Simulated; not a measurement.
# Sb5Fe2Br2Se4Ti2Cu, a composed functional: a self-consistent calculation at fixed positions

Program: an electronic-structure code (development build), plane waves with its own PAW datasets. The cell is a stack of two films. It was generated, and needn't be a real material.

## Input

Lengths are in Å, energies in eV and positions fractional. Keys for the starting density, mixing and convergence are left out.

```yaml
crystal:
  lattice:
    - [3.888996, -0.010373, -0.00829]
    - [0.025295, -9.72875, -0.194489]
    - [-0.022694, 0.218343, 10.538831]
  atoms:
    - { symbol: Sb, position: [0.793934, 0.683497, 0.061162] }
    - { symbol: Sb, position: [0.823755, 0.032126, 0.557466] }
    - { symbol: Fe, position: [0.301732, 0.389026, 0.314511] }
    - { symbol: Fe, position: [0.318875, 0.846607, 0.277755] }
    - { symbol: Br, position: [0.76694, 0.280023, 0.144989] }
    - { symbol: Br, position: [0.798386, 0.427052, 0.445556] }
    - { symbol: Se, position: [0.844532, 0.893704, 0.139147] }
    - { symbol: Se, position: [0.858929, 0.783797, 0.479761] }
    - { symbol: Se, position: [0.320394, 0.613501, 0.189926] }
    - { symbol: Se, position: [0.354539, 0.115151, 0.401187] }
    - { symbol: Sb, position: [0.556222, 0.42809, 0.779992] }
    - { symbol: Sb, position: [0.068559, 0.704412, 0.876576] }
    - { symbol: Ti, position: [0.594831, 0.674337, 0.665487] }
    - { symbol: Ti, position: [0.067988, 0.260885, 0.658743] }
    - { symbol: Sb, position: [0.067595, 0.090138, 0.92034] }
    - { symbol: Cu, position: [0.573675, 0.003765, 0.761307] }
kpoints:
  mp_grid: { grid: [5, 2, 2], shift: [0.0, 0.5, 0.5] }
magnetization:
  spin_polarized: false
scf:
  occupations: { method: fermi_dirac }
  lower_state_search: "off"
hamiltonian:
  pseudopotentials: { kind: paw }
  xc: { exchange: { rpw86: 0.42, pbe: 0.58 }, correlation: lda }
basis:
  ecutwfc: 420
```

## Result

- Free energy: -81340.9038 eV per cell, -5083.8065 eV per atom (its zero depends on the PAW datasets)
- Energy extrapolated to zero smearing: -81340.6430 eV per cell
- Valence electrons: 228
- k-points at the start of the run: 10
- Spin: not polarised

Electrons near each atom are the smooth valence density's integral over a sphere (radii in Å: Sb 1.40, Fe 1.40, Br 1.40, Se 1.40, Ti 1.40, Cu 1.40). The spheres may overlap, only waves up to 11 Å⁻¹ are summed, and the values aren't ionic charges.

| Atom | Electrons |
|---|---|
| Sb 1 | 13.90 |
| Sb 2 | 13.31 |
| Fe 3 | 15.40 |
| Fe 4 | 15.46 |
| Br 5 | 6.05 |
| Br 6 | 6.21 |
| Se 7 | 15.42 |
| Se 8 | 15.11 |
| Se 9 | 15.30 |
| Se 10 | 15.01 |
| Sb 11 | 13.21 |
| Sb 12 | 13.52 |
| Ti 13 | 10.70 |
| Ti 14 | 10.71 |
| Sb 15 | 13.00 |
| Cu 16 | 18.54 |

Long-wave Fourier components of the smooth valence density, as its integral over the cell times exp(-iG·r), in electrons:

| h k l | d, Å | Re | Im |
|---|---|---|---|
| 0 0 1 | 10.532 | -8.56 | -5.56 |
| 0 1 0 | 9.723 | 21.0 | 26.0 |
| 0 1 -1 | 7.293 | -26.4 | 10.0 |
| 0 1 1 | 7.003 | 7.24 | 30.0 |
| 0 0 2 | 5.266 | -27.8 | 2.23 |
| 0 2 0 | 4.861 | -2.39 | -4.17 |
| 0 1 -2 | 4.712 | -4.74 | 1.17 |
| 0 1 2 | 4.554 | 32.9 | 8.12 |
| 0 2 -1 | 4.484 | -24.8 | -28.5 |
| 0 2 1 | 4.347 | 21.6 | 1.48 |
| 1 0 0 | 3.889 | -2.68 | 6.00 |
| 1 0 -1 | 3.653 | 43.4 | 1.23 |
| 0 2 -2 | 3.647 | -15.9 | -37.0 |
| 1 0 1 | 3.643 | -19.0 | 0.60 |

This state isn't known to be the ground state.
